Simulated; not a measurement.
# CdAu6Se2, r2SCAN: a self-consistent calculation at fixed positions

Program: an electronic-structure code (development build), plane waves with its own PAW datasets. The system is an isolated atom, molecule or cluster in a periodic box.

## Input

Lengths are in Å, energies in eV and positions fractional. Keys for the starting density, mixing and convergence are left out.

```yaml
crystal:
  lattice:
    - [11.51303, 0.0, 0.0]
    - [0.0, 16.701474, 0.0]
    - [0.0, 0.0, 13.222588]
  atoms:
    - { symbol: Cd, position: [0.368135984, 0.513690286, 0.365823396] }
    - { symbol: Au, position: [0.550491772, 0.586227357, 0.386457211] }
    - { symbol: Se, position: [0.54648731, 0.695588618, 0.418358691] }
    - { symbol: Au, position: [0.631864016, 0.74622835, 0.320539416] }
    - { symbol: Au, position: [0.628426613, 0.706480919, 0.53478112] }
    - { symbol: Au, position: [0.476509615, 0.409599706, 0.465445705] }
    - { symbol: Se, position: [0.390959153, 0.361032649, 0.558230159] }
    - { symbol: Au, position: [0.408662326, 0.25377165, 0.534381421] }
    - { symbol: Au, position: [0.476144079, 0.372276127, 0.679460584] }
kpoints:
  mp_grid: { grid: [1, 1, 1], shift: [0.0, 0.0, 0.0] }
magnetization:
  spin_polarized: false
scf:
  occupations: { method: fermi_dirac }
  lower_state_search: "off"
hamiltonian:
  pseudopotentials: { kind: paw }
  xc: r2scan
basis:
  ecutwfc: 500
```

## Result

- Free energy: -98167.0566 eV per cell, -10907.4507 eV per atom (its zero depends on the PAW datasets)
- Energy extrapolated to zero smearing: -98166.9247 eV per cell
- Valence electrons: 166
- k-points at the start of the run: 1
- Spin: not polarised

Electrons near each atom are the smooth valence density's integral over a sphere (radii in Å: Cd 1.40, Au 1.40, Se 1.40). The spheres may overlap, only waves up to 11 Å⁻¹ are summed, and the values aren't ionic charges.

| Atom | Electrons |
|---|---|
| Cd 1 | 18.90 |
| Au 2 | 18.72 |
| Se 3 | 20.11 |
| Au 4 | 18.71 |
| Au 5 | 18.78 |
| Au 6 | 19.14 |
| Se 7 | 20.38 |
| Au 8 | 18.72 |
| Au 9 | 18.52 |

Long-wave Fourier components of the smooth valence density, as its integral over the cell times exp(-iG·r), in electrons:

| h k l | d, Å | Re | Im |
|---|---|---|---|
| 0 1 0 | 16.701 | -85.8 | 8.57 |
| 0 0 1 | 13.223 | -125 | -24.8 |
| 1 0 0 | 11.513 | -134 | -2.61 |
| 0 1 1 | 10.367 | 109 | 12.9 |
| 0 1 -1 | 10.367 | 19.2 | -16.5 |
| 1 1 0 | 9.479 | 19.3 | 13.0 |
| 1 -1 0 | 9.479 | 123 | 15.8 |
| 1 0 1 | 8.683 | 113 | 21.5 |
| 1 0 -1 | 8.683 | 89.6 | -11.4 |
| 0 2 0 | 8.351 | -31.0 | 11.1 |
| 1 1 1 | 7.704 | -46.1 | -15.5 |
| 1 1 -1 | 7.704 | 20.3 | -6.90 |
| 1 -1 1 | 7.704 | -53.5 | -24.0 |
| 1 -1 -1 | 7.704 | -134 | 8.08 |

This state isn't known to be the ground state.
